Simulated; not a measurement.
# TmP, PBE: a self-consistent calculation at fixed positions

Program: an electronic-structure code (development build), plane waves with its own PAW datasets. The cell is a known structure type with other elements put in, then strained and with its atoms displaced. It was generated, and needn't be a real material.

## Input

Lengths are in Å, energies in eV and positions fractional. Keys for the starting density, mixing and convergence are left out.

```yaml
crystal:
  lattice:
    - [-0.027649, 2.880593, 2.793718]
    - [2.76373, -0.033872, 2.799941]
    - [2.713691, 2.836776, 0.016167]
  atoms:
    - { symbol: Tm, position: [0.984745, 0.973141, 0.027659] }
    - { symbol: P, position: [0.489218, 0.500699, 0.485533] }
kpoints:
  mp_grid: { grid: [6, 6, 6], shift: [0.5, 0.5, 0.0] }
magnetization:
  spin_polarized: false
scf:
  occupations: { method: fermi_dirac }
  lower_state_search: "off"
hamiltonian:
  pseudopotentials: { kind: paw }
  xc: pbe
basis:
  ecutwfc: 420
```

## Result

- Free energy: -13669.5627 eV per cell, -6834.7814 eV per atom (its zero depends on the PAW datasets)
- Energy extrapolated to zero smearing: -13669.3814 eV per cell
- Valence electrons: 28
- k-points at the start of the run: 108
- Spin: not polarised

Electrons near each atom are the smooth valence density's integral over a sphere (radii in Å: Tm 1.40, P 1.39). The spheres may overlap, only waves up to 11 Å⁻¹ are summed, and the values aren't ionic charges.

| Atom | Electrons |
|---|---|
| Tm 1 | 20.86 |
| P 2 | 4.57 |

Long-wave Fourier components of the smooth valence density, as its integral over the cell times exp(-iG·r), in electrons:

| h k l | d, Å | Re | Im |
|---|---|---|---|
| 0 1 0 | 3.273 | 14.1 | 2.79 |
| 1 0 0 | 3.262 | 14.2 | 1.43 |
| 1 1 1 | 3.221 | 14.2 | 1.15 |
| 0 0 1 | 3.196 | 14.0 | -3.03 |
| 1 0 1 | 2.875 | 16.9 | -0.92 |
| 1 1 0 | 2.789 | 16.0 | 4.01 |
| 0 1 1 | 2.752 | 16.4 | 0.06 |
| 1 -1 0 | 2.016 | 12.0 | -0.83 |
| 2 1 1 | 2.005 | 11.7 | 2.22 |
| 0 1 -1 | 1.998 | 11.2 | 3.86 |
| 1 2 1 | 1.967 | 11.2 | 2.96 |
| 1 1 2 | 1.961 | 11.6 | -0.88 |
| 1 0 -1 | 1.951 | 11.1 | 3.00 |
| 2 0 1 | 1.736 | 9.98 | 0.20 |

This state isn't known to be the ground state.
